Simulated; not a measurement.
# Sr2InTaO6, r2SCAN: a self-consistent calculation at fixed positions

Program: an electronic-structure code (development build), plane waves with its own PAW datasets. The cell is a slab in vacuum. It was generated, and needn't be a real material.

## Input

Lengths are in Å, energies in eV and positions fractional. Keys for the starting density, mixing and convergence are left out.

```yaml
crystal:
  lattice:
    - [5.819506, 0.0, 0.0]
    - [-3.001029, -4.952791, 0.0]
    - [0.0, 0.0, 20.55804253]
  atoms:
    - { symbol: Sr, position: [0.537786, 0.468715, 0.5784512] }
    - { symbol: Sr, position: [0.86352, 0.132977, 0.46669376] }
    - { symbol: In, position: [0.207795, 0.803171, 0.52503431] }
    - { symbol: Ta, position: [0.538706, 0.471933, 0.41346349] }
    - { symbol: O, position: [0.029903, 0.452619, 0.58098316] }
    - { symbol: O, position: [0.375283, 0.147204, 0.46357004] }
    - { symbol: O, position: [0.558999, 0.954953, 0.57480375] }
    - { symbol: O, position: [0.328559, 0.602414, 0.45981242] }
    - { symbol: O, position: [0.859125, 0.663497, 0.47559417] }
    - { symbol: O, position: [0.077521, 0.980521, 0.58653651] }
kpoints:
  mp_grid: { grid: [4, 4, 1], shift: [0.0, 0.5, 0.0] }
magnetization:
  spin_polarized: false
scf:
  occupations: { method: fermi_dirac }
  lower_state_search: "off"
hamiltonian:
  pseudopotentials: { kind: paw }
  xc: r2scan
efield:
  axis: 3
  dipole_correction: true
  amplitude: 0.159
basis:
  ecutwfc: 500
```

## Result

- Free energy: -26076.3985 eV per cell, -2607.6398 eV per atom (its zero depends on the PAW datasets)
- Energy extrapolated to zero smearing: -26076.2814 eV per cell
- Valence electrons: 82
- k-points at the start of the run: 8
- Spin: not polarised

Electrons near each atom are the smooth valence density's integral over a sphere (radii in Å: Sr 1.40, In 1.40, Ta 1.40, O 0.95). The spheres may overlap, only waves up to 11 Å⁻¹ are summed, and the values aren't ionic charges.

| Atom | Electrons |
|---|---|
| Sr 1 | 7.93 |
| Sr 2 | 7.98 |
| In 3 | 12.10 |
| Ta 4 | 11.31 |
| O 5 | 5.47 |
| O 6 | 5.72 |
| O 7 | 5.51 |
| O 8 | 5.69 |
| O 9 | 5.70 |
| O 10 | 5.50 |

Long-wave Fourier components of the smooth valence density, as the integral over the cell of the density times exp(-iG·r), in electrons:

| h k l | d, Å | Re | Im |
|---|---|---|---|
| 0 0 1 | 20.558 | -74.8 | 3.03 |
| 0 0 2 | 10.279 | 55.8 | -5.10 |
| 0 0 3 | 6.853 | -31.4 | 5.10 |
| 0 0 4 | 5.139 | 8.46 | -2.28 |
| 1 -1 0 | 5.058 | 2.83 | -8.05 |
| 1 0 0 | 4.977 | -6.61 | -6.71 |
| 0 1 0 | 4.953 | -6.56 | 5.61 |
| 1 -1 1 | 4.911 | -1.58 | 2.32 |
| 1 -1 -1 | 4.911 | -1.04 | 12.4 |
| 1 0 1 | 4.837 | 7.71 | 11.8 |
| 1 0 -1 | 4.837 | 2.72 | 1.63 |
| 0 1 1 | 4.815 | 2.61 | -1.08 |
| 0 1 -1 | 4.815 | 7.53 | -10.7 |
| 1 -1 2 | 4.538 | -2.36 | 3.13 |

This state isn't known to be the ground state.
